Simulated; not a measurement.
# CmAs, a composed functional: a self-consistent calculation at fixed positions

Program: an electronic-structure code (development build), plane waves with its own PAW datasets. The cell matches entry 1008976 of the Crystallography Open Database, at 1.044 times its volume per atom.

## Input

Lengths are in Å, energies in eV and positions fractional. Keys for the starting density, mixing and convergence are left out.

```yaml
crystal:
  lattice:
    - [0.0, 2.993393, 2.993393]
    - [2.993393, 0.0, 2.993393]
    - [2.993393, 2.993393, 0.0]
  atoms:
    - { symbol: Cm, position: [0.5, 0.5, 0.5] }
    - { symbol: As, position: [0.0, 0.0, 0.0] }
kpoints:
  mp_grid: { grid: [3, 3, 3], shift: [0, 0, 0] }
magnetization:
  spin_polarized: false
scf:
  occupations: { method: methfessel_paxton, width: 0.1788 }
hamiltonian:
  pseudopotentials: { kind: paw }
  xc:
    exchange: hjs_pbesol
    correlation: pbesol
    exx: { coeff: 0.233, omega: 0.219 }
basis:
  ecutwfc: 420
```

## Result

The hybrid ran on the mesh above. Its free energy and density were then corrected to a 5×5×5 mesh, by adding the change that a PBEsol run showed between the two meshes.

- Free energy: -20860.2804 eV per cell, -10430.1402 eV per atom (its zero depends on the PAW datasets)
- Valence electrons: 33
- Spin: not polarised

Electrons near each atom are the smooth valence density's integral over a sphere (radii in Å: Cm 1.40, As 1.40). The spheres may overlap, only waves up to 11 Å⁻¹ are summed, and the values aren't ionic charges.

| Atom | Electrons |
|---|---|
| Cm 1 | 15.43 |
| As 2 | 14.16 |

Long-wave Fourier components of the smooth valence density, as its integral over the cell times exp(-iG·r), in electrons:

| h k l | d, Å | Re | Im |
|---|---|---|---|
| 0 0 1 | 3.457 | 0.07 | 0.00 |
| 0 1 0 | 3.457 | 0.07 | 0.00 |
| 1 0 0 | 3.457 | 0.07 | 0.00 |
| 1 1 1 | 3.457 | 0.07 | 0.00 |
| 0 1 1 | 2.993 | 19.7 | 0.00 |
| 1 0 1 | 2.993 | 19.7 | 0.00 |
| 1 1 0 | 2.993 | 19.7 | 0.00 |
| 0 1 -1 | 2.117 | 13.6 | 0.00 |
| 1 0 -1 | 2.117 | 13.6 | 0.00 |
| 1 1 2 | 2.117 | 13.6 | 0.00 |
| 1 -1 0 | 2.117 | 13.6 | 0.00 |
| 1 2 1 | 2.117 | 13.6 | 0.00 |
| 2 1 1 | 2.117 | 13.6 | 0.00 |
| 0 1 2 | 1.805 | 1.82 | 0.00 |

A later search on this cell and these settings reached a lower state, so the state above isn't the ground state.
